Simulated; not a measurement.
# Bi2In2, PBE: a self-consistent calculation at fixed positions

Program: an electronic-structure code (development build), plane waves with its own PAW datasets. The cell is strained, with displaced atoms. It was generated, and needn't be a real material.

## Input

Lengths are in Å, energies in eV and positions fractional. Keys for the starting density, mixing and convergence are left out.

```yaml
crystal:
  lattice:
    - [4.745963, 0.051811, 0.033534]
    - [0.051811, 4.964107, -0.015026]
    - [0.031966, -0.014324, 4.569454]
  atoms:
    - { symbol: Bi, position: [0.009092, 0.50528, 0.395245] }
    - { symbol: Bi, position: [0.517511, 0.010012, 0.604707] }
    - { symbol: In, position: [0.992433, 0.974011, 0.02618] }
    - { symbol: In, position: [0.472266, 0.492601, 0.008101] }
kpoints:
  mp_grid: { grid: [4, 4, 4], shift: [0.0, 0.5, 0.0] }
magnetization:
  spin_polarized: false
scf:
  occupations: { method: fermi_dirac }
  lower_state_search: "off"
hamiltonian:
  pseudopotentials: { kind: paw }
  xc: pbe
basis:
  ecutwfc: 420
```

## Result

- Free energy: -35988.2324 eV per cell, -8997.0581 eV per atom (its zero depends on the PAW datasets)
- Energy extrapolated to zero smearing: -35988.2055 eV per cell
- Valence electrons: 56
- k-points at the start of the run: 32
- Spin: not polarised

Electrons near each atom are the smooth valence density's integral over a sphere (radii in Å: Bi 1.40, In 1.40). The spheres may overlap, only waves up to 11 Å⁻¹ are summed, and the values aren't ionic charges.

| Atom | Electrons |
|---|---|
| Bi 1 | 12.91 |
| Bi 2 | 12.86 |
| In 3 | 11.47 |
| In 4 | 11.48 |

Long-wave Fourier components of the smooth valence density, as its integral over the cell times exp(-iG·r), in electrons:

| h k l | d, Å | Re | Im |
|---|---|---|---|
| 0 1 0 | 4.963 | -0.14 | 0.85 |
| 1 0 0 | 4.745 | 0.20 | -0.68 |
| 0 0 1 | 4.569 | 2.31 | -2.13 |
| 1 1 0 | 3.467 | -1.48 | 6.01 |
| 1 -1 0 | 3.394 | -1.30 | 0.73 |
| 0 1 -1 | 3.372 | -0.92 | -8.79 |
| 0 1 1 | 3.351 | 0.54 | 11.0 |
| 1 0 1 | 3.315 | -0.92 | -12.9 |
| 1 0 -1 | 3.268 | 0.88 | 10.0 |
| 1 1 1 | 2.770 | 24.8 | 0.07 |
| 1 1 -1 | 2.754 | 24.7 | 2.88 |
| 1 -1 1 | 2.743 | 24.7 | -1.77 |
| 1 -1 -1 | 2.706 | 24.7 | 1.15 |
| 0 2 0 | 2.482 | 24.5 | 1.40 |

This state isn't known to be the ground state.
